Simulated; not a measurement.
# RbF6CCs2, r2SCAN: a self-consistent calculation at fixed positions

Program: an electronic-structure code (development build), plane waves with its own PAW datasets. The cell is a known structure type with other elements put in, at an estimated volume. It was generated, and needn't be a real material.

## Input

Lengths are in Å, energies in eV and positions fractional. Keys for the starting density, mixing and convergence are left out.

```yaml
crystal:
  lattice:
    - [0.0, 4.756685, 4.756685]
    - [4.756685, 0.0, 4.756685]
    - [4.756685, 4.756685, 0.0]
  atoms:
    - { symbol: Rb, position: [0.5, 0.5, 0.5] }
    - { symbol: F, position: [0.77, 0.23, 0.23] }
    - { symbol: F, position: [0.23, 0.77, 0.23] }
    - { symbol: F, position: [0.23, 0.77, 0.77] }
    - { symbol: F, position: [0.77, 0.23, 0.77] }
    - { symbol: F, position: [0.23, 0.23, 0.77] }
    - { symbol: F, position: [0.77, 0.77, 0.23] }
    - { symbol: C, position: [0.0, 0.0, 0.0] }
    - { symbol: Cs, position: [0.25, 0.25, 0.25] }
    - { symbol: Cs, position: [0.75, 0.75, 0.75] }
kpoints:
  mp_grid: { grid: [4, 4, 4], shift: [0.0, 0.0, 0.0] }
magnetization:
  spin_polarized: false
scf:
  occupations: { method: fermi_dirac, width: 0.016 }
  lower_state_search: "off"
hamiltonian:
  pseudopotentials: { kind: paw }
  xc: r2scan
basis:
  ecutwfc: 500
```

## Result

- Free energy: -19757.6177 eV per cell, -1975.7618 eV per atom (its zero depends on the PAW datasets)
- Energy extrapolated to zero smearing: -19757.6114 eV per cell
- Valence electrons: 73
- k-points at the start of the run: 8
- Spin: not polarised

Electrons near each atom are the smooth valence density's integral over a sphere (radii in Å: Rb 1.40, F 0.96, C 1.06, Cs 1.40). The spheres may overlap, only waves up to 11 Å⁻¹ are summed, and the values aren't ionic charges.

| Atom | Electrons |
|---|---|
| Rb 1 | 7.53 |
| F 2 | 6.58 |
| F 3 | 6.58 |
| F 4 | 6.58 |
| F 5 | 6.58 |
| F 6 | 6.58 |
| F 7 | 6.58 |
| C 8 | 2.58 |
| Cs 9 | 6.67 |
| Cs 10 | 6.67 |

Long-wave Fourier components of the smooth valence density, as its integral over the cell times exp(-iG·r), in electrons:

| h k l | d, Å | Re | Im |
|---|---|---|---|
| 0 0 1 | 5.492 | 1.21 | 0.00 |
| 0 1 0 | 5.492 | 1.21 | 0.00 |
| 1 0 0 | 5.492 | 1.21 | 0.00 |
| 1 1 1 | 5.492 | 1.21 | 0.00 |
| 0 1 1 | 4.757 | 11.3 | 0.00 |
| 1 0 1 | 4.757 | 11.3 | 0.00 |
| 1 1 0 | 4.757 | 11.3 | 0.00 |
| 1 2 1 | 3.364 | 3.30 | 0.00 |
| 2 1 1 | 3.364 | 3.30 | 0.00 |
| 0 1 -1 | 3.364 | 3.30 | 0.00 |
| 1 0 -1 | 3.364 | 3.30 | 0.00 |
| 1 1 2 | 3.364 | 3.30 | 0.00 |
| 1 -1 0 | 3.364 | 3.30 | 0.00 |
| 0 1 2 | 2.868 | -3.52 | 0.00 |

This state isn't known to be the ground state.
